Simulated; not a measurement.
# RhK2Br6, PBE: a self-consistent calculation at fixed positions

Program: an electronic-structure code (development build), plane waves with its own PAW datasets. The cell is a known structure type with other elements put in, then strained and with its atoms displaced. It was generated, and needn't be a real material.

## Input

Lengths are in Å, energies in eV and positions fractional. Keys for the starting density, mixing and convergence are left out.

```yaml
crystal:
  lattice:
    - [-0.119809, 5.133011, 5.079979]
    - [5.009821, -0.141396, 5.101566]
    - [4.979158, 5.123935, -0.110733]
  atoms:
    - { symbol: Rh, position: [0.993024, 0.035178, 0.010607] }
    - { symbol: K, position: [0.241548, 0.223721, 0.280181] }
    - { symbol: K, position: [0.773073, 0.75962, 0.761853] }
    - { symbol: Br, position: [0.752625, 0.267861, 0.259182] }
    - { symbol: Br, position: [0.21727, 0.796837, 0.216149] }
    - { symbol: Br, position: [0.226698, 0.782004, 0.793894] }
    - { symbol: Br, position: [0.767617, 0.253947, 0.735445] }
    - { symbol: Br, position: [0.223642, 0.223353, 0.785451] }
    - { symbol: Br, position: [0.782273, 0.744855, 0.239297] }
kpoints:
  mp_grid: { grid: [3, 3, 3], shift: [0.5, 0.0, 0.5] }
magnetization:
  spin_polarized: false
scf:
  occupations: { method: fermi_dirac }
  lower_state_search: "off"
hamiltonian:
  pseudopotentials: { kind: paw }
  xc: pbe
basis:
  ecutwfc: 420
```

## Result

- Free energy: -26184.8212 eV per cell, -2909.4246 eV per atom (its zero depends on the PAW datasets)
- Energy extrapolated to zero smearing: -26184.6882 eV per cell
- Valence electrons: 77
- k-points at the start of the run: 14
- Spin: not polarised

Electrons near each atom are the smooth valence density's integral over a sphere (radii in Å: Rh 1.40, K 1.40, Br 1.40). The spheres may overlap, only waves up to 11 Å⁻¹ are summed, and the values aren't ionic charges.

| Atom | Electrons |
|---|---|
| Rh 1 | 16.71 |
| K 2 | 7.80 |
| K 3 | 7.79 |
| Br 4 | 6.10 |
| Br 5 | 6.26 |
| Br 6 | 6.15 |
| Br 7 | 6.05 |
| Br 8 | 6.34 |
| Br 9 | 6.05 |

Long-wave Fourier components of the smooth valence density, as its integral over the cell times exp(-iG·r), in electrons:

| h k l | d, Å | Re | Im |
|---|---|---|---|
| 0 1 0 | 5.998 | 18.9 | -3.39 |
| 1 0 0 | 5.968 | 21.0 | 0.80 |
| 0 0 1 | 5.951 | 17.4 | -1.11 |
| 1 1 1 | 5.783 | 14.9 | -3.31 |
| 1 0 1 | 5.196 | 11.1 | -1.92 |
| 1 1 0 | 5.144 | 10.9 | -5.55 |
| 0 1 1 | 5.052 | 10.5 | 0.48 |
| 0 1 -1 | 3.704 | 16.4 | 1.33 |
| 1 -1 0 | 3.677 | 16.2 | -2.08 |
| 1 0 -1 | 3.638 | 16.5 | -0.60 |
| 2 1 1 | 3.609 | 15.6 | -6.30 |
| 1 2 1 | 3.572 | 14.9 | -4.87 |
| 1 1 2 | 3.570 | 15.8 | -5.54 |
| 1 -1 1 | 3.166 | 8.39 | 1.53 |

This state isn't known to be the ground state.
